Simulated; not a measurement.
# Ni2P2Tm, PBE +U: a self-consistent calculation at fixed positions

Program: an electronic-structure code (development build), plane waves with its own PAW datasets. The cell is strained, with displaced atoms. It was generated, and needn't be a real material.

## Input

Lengths are in Å, energies in eV and positions fractional. Keys for the starting density, mixing and convergence are left out.

```yaml
crystal:
  lattice:
    - [0.017338, 3.782158, 0.015669]
    - [3.780533, 0.017338, 0.022248]
    - [1.871846, 1.880669, -4.651212]
  atoms:
    - { symbol: Ni, position: [0.759311, 0.226073, 0.501204], spin: 2.0 }
    - { symbol: Ni, position: [0.236311, 0.729108, 0.511353], spin: 2.0 }
    - { symbol: P, position: [0.341897, 0.356136, 0.260117] }
    - { symbol: P, position: [0.59205, 0.646094, 0.734323] }
    - { symbol: Tm, position: [0.016464, 0.995744, 0.004135], spin: 2.0 }
kpoints:
  mp_grid: { grid: [5, 5, 4], shift: [0.5, 0.5, 0.5] }
magnetization:
  spin_polarized: true
scf:
  occupations: { method: gaussian, width: 0.2842 }
hamiltonian:
  pseudopotentials: { kind: paw }
  xc: pbe
  hubbard:
    projectors: atomic
    sites:
      - { species: Ni, l: d, u_eff: 4.38 }
      - { species: Tm, l: f, u_eff: 2.17 }
basis:
  ecutwfc: 420
```

## Result

- Free energy: -26103.1129 eV per cell, -5220.6226 eV per atom (its zero depends on the PAW datasets)
- Energy extrapolated to zero smearing: -26103.0495 eV per cell
- Valence electrons: 69
- k-points at the start of the run: 50
- Spin: collinear
- Total spin moment of the cell: about 1.4 μB

Electrons near each atom are the smooth valence density's integral over a sphere (radii in Å: Ni 1.38, P 1.39, Tm 1.40). The spheres may overlap, only waves up to 11 Å⁻¹ are summed, and the values aren't ionic charges. The spin moments are the program's own, from other spheres that don't overlap.

| Atom | Electrons | Spin moment, μB |
|---|---|---|
| Ni 1 | 18.62 | 0.00 |
| Ni 2 | 18.61 | 0.00 |
| P 3 | 5.20 | 0.00 |
| P 4 | 5.37 | 0.00 |
| Tm 5 | 21.06 | 1.40 |

Long-wave Fourier components of the smooth valence density, as its integral over the cell times exp(-iG·r), in electrons:

| h k l | d, Å | Re | Im |
|---|---|---|---|
| 0 0 1 | 4.670 | -13.2 | 0.75 |
| 0 1 0 | 3.518 | 14.5 | 0.52 |
| 1 0 0 | 3.515 | 15.9 | -2.47 |
| 1 0 1 | 3.496 | 12.8 | -2.88 |
| 0 1 1 | 3.490 | 12.4 | -0.15 |
| 1 1 1 | 2.686 | -8.52 | -3.89 |
| 1 -1 0 | 2.662 | -8.50 | 1.98 |
| 0 1 -1 | 2.417 | 15.8 | 0.77 |
| 1 0 -1 | 2.413 | 12.5 | -0.91 |
| 1 0 2 | 2.394 | 15.0 | -1.74 |
| 0 1 2 | 2.390 | 16.6 | -0.19 |
| 1 1 0 | 2.342 | 36.5 | 2.58 |
| 0 0 2 | 2.335 | 35.1 | -2.63 |
| 1 -1 1 | 2.315 | 35.9 | -6.07 |

This state isn't known to be the ground state. An open f shell has many self-consistent states, and a run often ends in a higher one.
